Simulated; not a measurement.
# H4Hf2N2, PBE: a self-consistent calculation at fixed positions

Program: an electronic-structure code (development build), plane waves with its own PAW datasets. The cell is a known structure type with other elements put in, then strained and with its atoms displaced. It was generated, and needn't be a real material.

## Input

Lengths are in Å, energies in eV and positions fractional. Keys for the starting density, mixing and convergence are left out.

```yaml
crystal:
  lattice:
    - [4.123355, 0.00808, 0.001094]
    - [0.006878, 3.501506, 0.012093]
    - [-0.563952, 0.01807, 5.503062]
  atoms:
    - { symbol: H, position: [0.289517, 0.044541, 0.87978] }
    - { symbol: H, position: [0.708373, 0.537967, 0.121476] }
    - { symbol: H, position: [0.705329, 0.957646, 0.12015] }
    - { symbol: H, position: [0.285281, 0.461628, 0.88012] }
    - { symbol: Hf, position: [0.227762, 0.245042, 0.295462] }
    - { symbol: Hf, position: [0.772176, 0.749257, 0.704733] }
    - { symbol: "N", position: [0.287471, 0.251126, 0.776021] }
    - { symbol: "N", position: [0.710918, 0.752253, 0.21952] }
kpoints:
  mp_grid: { grid: [5, 5, 3], shift: [0.5, 0.0, 0.5] }
magnetization:
  spin_polarized: false
scf:
  occupations: { method: fermi_dirac }
  lower_state_search: "off"
hamiltonian:
  pseudopotentials: { kind: paw }
  xc: pbe
basis:
  ecutwfc: 420
```

## Result

- Free energy: -32269.2465 eV per cell, -4033.6558 eV per atom (its zero depends on the PAW datasets)
- Energy extrapolated to zero smearing: -32269.1904 eV per cell
- Valence electrons: 66
- k-points at the start of the run: 38
- Spin: not polarised

Electrons near each atom are the smooth valence density's integral over a sphere (radii in Å: H 0.66, Hf 1.40, N 1.02). The spheres may overlap, only waves up to 11 Å⁻¹ are summed, and the values aren't ionic charges.

| Atom | Electrons |
|---|---|
| H 1 | 1.20 |
| H 2 | 1.18 |
| H 3 | 1.24 |
| H 4 | 1.16 |
| Hf 5 | 23.72 |
| Hf 6 | 23.72 |
| N 7 | 5.39 |
| N 8 | 5.43 |

Long-wave Fourier components of the smooth valence density, as its integral over the cell times exp(-iG·r), in electrons:

| h k l | d, Å | Re | Im |
|---|---|---|---|
| 0 0 1 | 5.503 | -8.85 | 0.02 |
| 1 0 0 | 4.102 | 3.08 | -0.02 |
| 0 1 0 | 3.501 | 0.53 | 0.01 |
| 1 0 -1 | 3.462 | 24.8 | 0.05 |
| 1 0 1 | 3.139 | -27.6 | 0.16 |
| 0 1 1 | 2.963 | -25.8 | -0.56 |
| 0 1 -1 | 2.945 | 25.4 | 0.77 |
| 0 0 2 | 2.752 | -33.1 | -0.13 |
| 1 1 0 | 2.669 | -38.0 | -0.54 |
| 1 -1 0 | 2.657 | 37.9 | -0.45 |
| 1 -1 -1 | 2.462 | -12.0 | 0.22 |
| 1 1 -1 | 2.461 | 12.7 | 0.23 |
| 1 0 -2 | 2.401 | -21.6 | -0.06 |
| 1 1 1 | 2.346 | 1.05 | 0.05 |

This state isn't known to be the ground state.
